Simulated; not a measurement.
# LaZr, PBE: a self-consistent calculation at fixed positions

Program: an electronic-structure code (development build), plane waves with its own PAW datasets. The cell is a known structure type with other elements put in, at an estimated volume. It was generated, and needn't be a real material.

## Input

Lengths are in Å, energies in eV and positions fractional. Keys for the starting density, mixing and convergence are left out.

```yaml
crystal:
  lattice:
    - [3.615466, 0.0, 0.0]
    - [0.0, 3.615466, 0.0]
    - [0.0, 0.0, 3.615466]
  atoms:
    - { symbol: La, position: [0.5, 0.5, 0.5] }
    - { symbol: Zr, position: [0.0, 0.0, 0.0] }
kpoints:
  mp_grid: { grid: [5, 5, 5], shift: [0.5, 0.5, 0.5] }
magnetization:
  spin_polarized: false
scf:
  occupations: { method: fermi_dirac }
  lower_state_search: "off"
hamiltonian:
  pseudopotentials: { kind: paw }
  xc: pbe
basis:
  ecutwfc: 420
```

## Result

- Free energy: -10433.0667 eV per cell, -5216.5333 eV per atom (its zero depends on the PAW datasets)
- Energy extrapolated to zero smearing: -10433.0258 eV per cell
- Valence electrons: 23
- k-points at the start of the run: 10
- Spin: not polarised

Electrons near each atom are the smooth valence density's integral over a sphere (radii in Å: La 1.40, Zr 1.40). The spheres may overlap, only waves up to 11 Å⁻¹ are summed, and the values aren't ionic charges.

| Atom | Electrons |
|---|---|
| La 1 | 8.59 |
| Zr 2 | 10.22 |

Long-wave Fourier components of the smooth valence density, as its integral over the cell times exp(-iG·r), in electrons:

| h k l | d, Å | Re | Im |
|---|---|---|---|
| 0 0 1 | 3.615 | 1.85 | 0.00 |
| 0 1 0 | 3.615 | 1.85 | 0.00 |
| 1 0 0 | 3.615 | 1.85 | 0.00 |
| 0 1 1 | 2.557 | 7.66 | 0.00 |
| 0 1 -1 | 2.557 | 7.66 | 0.00 |
| 1 0 1 | 2.557 | 7.66 | 0.00 |
| 1 0 -1 | 2.557 | 7.66 | 0.00 |
| 1 1 0 | 2.557 | 7.66 | 0.00 |
| 1 -1 0 | 2.557 | 7.66 | 0.00 |
| 1 1 1 | 2.087 | 1.78 | 0.00 |
| 1 1 -1 | 2.087 | 1.78 | 0.00 |
| 1 -1 1 | 2.087 | 1.78 | 0.00 |
| 1 -1 -1 | 2.087 | 1.78 | 0.00 |
| 0 0 2 | 1.808 | 3.37 | 0.00 |

This state isn't known to be the ground state.
